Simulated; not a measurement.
# B2Rh3Ce, PBE +U: a self-consistent calculation at fixed positions

Program: an electronic-structure code (development build), plane waves with its own PAW datasets. The cell matches entry 1510972 of the Crystallography Open Database, at 0.974 times its volume per atom.

## Input

Lengths are in Å, energies in eV and positions fractional. Keys for the starting density, mixing and convergence are left out.

```yaml
crystal:
  lattice:
    - [5.45030859, 0.0, 0.0]
    - [-2.72515429, 4.72010203, 0.0]
    - [0.0, 0.0, 3.05768358]
  atoms:
    - { symbol: B, position: [0.3333, 0.6667, 0.0] }
    - { symbol: B, position: [0.6666, 0.3333, 0.0] }
    - { symbol: Rh, position: [0.5, 0.0, 0.5] }
    - { symbol: Rh, position: [0.5, 0.5, 0.5] }
    - { symbol: Rh, position: [0.0, 0.5, 0.5] }
    - { symbol: Ce, position: [0.0, 0.0, 0.0] }
kpoints:
  mp_grid: { grid: [4, 4, 6], shift: [0.0, 0.0, 0.5] }
magnetization:
  spin_polarized: true
scf:
  occupations: { method: fermi_dirac, width: 0.0172 }
hamiltonian:
  pseudopotentials: { kind: paw }
  xc: pbe
  hubbard:
    projectors: all-electron-ortho-atomic
    sites:
      - { species: Ce, l: f, u_eff: 2.49 }
      - { species: Rh, l: d, u_eff: 2.64 }
basis:
  ecutwfc: 420
```

## Result

- Free energy: -26093.6606 eV per cell, -4348.9434 eV per atom (its zero depends on the PAW datasets)
- Energy extrapolated to zero smearing: -26093.6589 eV per cell
- Valence electrons: 69
- k-points at the start of the run: 48 (the crystal's symmetry wasn't imposed)
- Spin: collinear
- Total spin moment of the cell: about 1.1 μB

Electrons near each atom are the smooth valence density's integral over a sphere (radii in Å: B 1.15, Rh 1.40, Ce 1.40). The spheres may overlap, only waves up to 11 Å⁻¹ are summed, and the values aren't ionic charges. The spin moments are the program's own, from other spheres that don't overlap.

| Atom | Electrons | Spin moment, μB |
|---|---|---|
| B 1 | 3.03 | 0.00 |
| B 2 | 3.03 | 0.00 |
| Rh 3 | 16.74 | -0.01 |
| Rh 4 | 16.74 | -0.01 |
| Rh 5 | 16.74 | -0.01 |
| Ce 6 | 9.46 | 0.98 |

Long-wave Fourier components of the smooth valence density, as its integral over the cell times exp(-iG·r), in electrons:

| h k l | d, Å | Re | Im |
|---|---|---|---|
| 1 0 0 | 4.720 | -8.25 | 0.00 |
| 1 -1 0 | 4.720 | -8.25 | 0.00 |
| 0 1 0 | 4.720 | -8.25 | 0.00 |
| 0 0 1 | 3.058 | -25.2 | 0.00 |
| 2 -1 0 | 2.725 | -3.92 | 0.00 |
| 1 1 0 | 2.725 | -3.92 | 0.00 |
| 1 -2 0 | 2.725 | -3.92 | 0.00 |
| 1 0 1 | 2.566 | 11.6 | 0.00 |
| 1 0 -1 | 2.566 | 11.6 | 0.00 |
| 1 -1 1 | 2.566 | 11.6 | 0.00 |
| 1 -1 -1 | 2.566 | 11.6 | 0.00 |
| 0 1 1 | 2.566 | 11.6 | 0.00 |
| 0 1 -1 | 2.566 | 11.6 | 0.00 |
| 2 0 0 | 2.360 | 27.0 | 0.00 |

This state isn't known to be the ground state. An open f shell has many self-consistent states, and a run often ends in a higher one.
